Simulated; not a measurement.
# Co2Cl2O2, PBE with spin-orbit coupling: a self-consistent calculation at fixed positions

Program: an electronic-structure code (development build), plane waves with its own PAW datasets. The cell is a known structure type with other elements put in, at an estimated volume. It was generated, and needn't be a real material.

## Input

Lengths are in Å, energies in eV and positions fractional. Keys for the starting density, mixing and convergence are left out.

```yaml
crystal:
  lattice:
    - [3.710527, 0.0, 0.0]
    - [0.0, 3.239349, 0.0]
    - [0.0, 0.0, 7.764621]
  atoms:
    - { symbol: Co, position: [0.0, 0.5, 0.1148], spin: 3, spin_axis: [1.0, 0.0, 0.0] }
    - { symbol: Co, position: [0.5, 0.0, 0.8852], spin: 3, spin_axis: [1.0, 0.0, 0.0] }
    - { symbol: Cl, position: [0.0, 0.0, 0.3279] }
    - { symbol: Cl, position: [0.5, 0.5, 0.6721] }
    - { symbol: O, position: [0.0, 0.0, 0.9542] }
    - { symbol: O, position: [0.5, 0.5, 0.0458] }
kpoints:
  mp_grid: { grid: [5, 6, 3], shift: [0.5, 0.5, 0.0] }
magnetization:
  noncollinear: true
  spin_orbit: true
scf:
  occupations: { method: fermi_dirac }
hamiltonian:
  pseudopotentials: { kind: paw_fr }
  xc: pbe
basis:
  ecutwfc: 420
```

## Result

- Free energy: -13546.2359 eV per cell, -2257.7060 eV per atom (its zero depends on the PAW datasets)
- Energy extrapolated to zero smearing: -13546.1928 eV per cell
- Valence electrons: 60
- k-points at the start of the run: 18
- Spin: spinor wavefunctions, with every site's spin moment under 0.01 μB

Electrons near each atom are the smooth valence density's integral over a sphere (radii in Å: Co 1.39, Cl 1.28, O 0.95). The spheres may overlap, only waves up to 11 Å⁻¹ are summed, and the values aren't ionic charges.

| Atom | Electrons |
|---|---|
| Co 1 | 17.09 |
| Co 2 | 17.09 |
| Cl 3 | 6.18 |
| Cl 4 | 6.18 |
| O 5 | 5.63 |
| O 6 | 5.63 |

Long-wave Fourier components of the smooth valence density, as its integral over the cell times exp(-iG·r), in electrons:

| h k l | d, Å | Re | Im |
|---|---|---|---|
| 0 0 1 | 7.765 | 29.1 | 0.00 |
| 0 0 2 | 3.882 | 6.67 | 0.00 |
| 1 0 1 | 3.348 | 0.00 | -21.6 |
| 1 0 -1 | 3.348 | 0.00 | 21.6 |
| 0 1 1 | 2.990 | 0.00 | 12.8 |
| 0 1 -1 | 2.990 | 0.00 | -12.8 |
| 1 0 2 | 2.682 | 0.00 | -14.2 |
| 1 0 -2 | 2.682 | 0.00 | 14.2 |
| 0 0 3 | 2.588 | -2.30 | 0.00 |
| 0 1 2 | 2.487 | 0.00 | 30.6 |
| 0 1 -2 | 2.487 | 0.00 | -30.6 |
| 1 1 0 | 2.440 | -9.89 | 0.00 |
| 1 -1 0 | 2.440 | -9.89 | 0.00 |
| 1 1 1 | 2.328 | -11.3 | 0.00 |

This state isn't known to be the ground state.
